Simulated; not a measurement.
# Cl12Au2Mn2, PBE +U: a self-consistent calculation at fixed positions

Program: an electronic-structure code (development build), plane waves with its own PAW datasets. The cell is a known structure type with other elements put in, then strained and with its atoms displaced. It was generated, and needn't be a real material.

## Input

Lengths are in Å, energies in eV and positions fractional. Keys for the starting density, mixing and convergence are left out.

```yaml
crystal:
  lattice:
    - [9.845925, 5.458828, -0.172078]
    - [-3.554072, 5.930113, -0.131334]
    - [0.117064, -4.027141, 6.280771]
  atoms:
    - { symbol: Cl, position: [0.10029, 0.793135, 0.770973] }
    - { symbol: Cl, position: [0.631758, 0.26462, 0.744895] }
    - { symbol: Cl, position: [0.424551, 0.673746, 0.751243] }
    - { symbol: Cl, position: [0.935441, 0.16832, 0.743665] }
    - { symbol: Cl, position: [0.329441, 0.20828, 0.792853] }
    - { symbol: Cl, position: [0.838448, 0.702292, 0.767164] }
    - { symbol: Cl, position: [0.384653, 0.721429, 0.251013] }
    - { symbol: Cl, position: [0.868061, 0.215031, 0.246411] }
    - { symbol: Cl, position: [0.078141, 0.820938, 0.233498] }
    - { symbol: Cl, position: [0.575326, 0.300146, 0.254892] }
    - { symbol: Cl, position: [0.171098, 0.276896, 0.226661] }
    - { symbol: Cl, position: [0.672625, 0.818319, 0.254119] }
    - { symbol: Au, position: [0.001414, 0.008588, 0.998973] }
    - { symbol: Au, position: [0.493462, 0.503495, 0.000439] }
    - { symbol: Mn, position: [0.269381, 0.769315, 0.532398], spin: 4.5 }
    - { symbol: Mn, position: [0.72402, 0.249634, 0.485489], spin: 4.5 }
kpoints:
  mp_grid: { grid: [2, 3, 3], shift: [0.0, 0.5, 0.0] }
magnetization:
  spin_polarized: true
scf:
  occupations: { method: fermi_dirac, width: 0.0122 }
hamiltonian:
  pseudopotentials: { kind: paw }
  xc: pbe
  hubbard:
    sites: [{ species: Mn, l: d, u_eff: 6.69 }]
    projectors: all-electron-ortho-atomic
basis:
  ecutwfc: 420
```

## Result

- Free energy: -47052.6479 eV per cell, -2940.7905 eV per atom (its zero depends on the PAW datasets)
- Energy extrapolated to zero smearing: -47052.6458 eV per cell
- Valence electrons: 152
- k-points at the start of the run: 10
- Spin: collinear
- Total spin moment of the cell: about 10.0 μB

Electrons near each atom are the smooth valence density's integral over a sphere (radii in Å: Cl 1.28, Au 1.40, Mn 1.40). The spheres may overlap, only waves up to 11 Å⁻¹ are summed, and the values aren't ionic charges. The spin moments are the program's own, from other spheres that don't overlap.

| Atom | Electrons | Spin moment, μB |
|---|---|---|
| Cl 1 | 6.24 | 0.04 |
| Cl 2 | 6.13 | -0.03 |
| Cl 3 | 6.18 | -0.10 |
| Cl 4 | 6.05 | 0.14 |
| Cl 5 | 6.24 | -0.01 |
| Cl 6 | 6.20 | 0.02 |
| Cl 7 | 6.15 | -0.01 |
| Cl 8 | 6.10 | 0.02 |
| Cl 9 | 6.06 | 0.11 |
| Cl 10 | 6.20 | -0.11 |
| Cl 11 | 6.24 | 0.02 |
| Cl 12 | 6.14 | 0.00 |
| Au 13 | 17.92 | 0.16 |
| Au 14 | 17.68 | -0.11 |
| Mn 15 | 13.54 | 4.47 |
| Mn 16 | 13.85 | 4.26 |

Long-wave Fourier components of the smooth valence density, as its integral over the cell times exp(-iG·r), in electrons:

| h k l | d, Å | Re | Im |
|---|---|---|---|
| 1 0 0 | 10.671 | -3.18 | -0.11 |
| 1 0 -1 | 6.283 | 1.37 | -5.53 |
| 0 0 1 | 6.181 | 10.9 | 1.26 |
| 0 1 -1 | 6.133 | 3.30 | 0.72 |
| 0 1 0 | 5.930 | 4.95 | -1.52 |
| 1 -1 0 | 5.660 | 9.73 | -0.50 |
| 1 1 -1 | 5.612 | 8.34 | -0.59 |
| 2 0 0 | 5.336 | 10.4 | 0.04 |
| 1 -1 1 | 5.065 | 68.8 | 2.17 |
| 2 0 -1 | 4.876 | 67.8 | 1.18 |
| 1 1 0 | 4.809 | 67.7 | 0.18 |
| 1 0 1 | 4.736 | 8.29 | -1.83 |
| 2 -1 0 | 4.405 | 7.18 | -5.99 |
| 2 1 -1 | 4.284 | 7.26 | -1.08 |

This state isn't known to be the ground state.
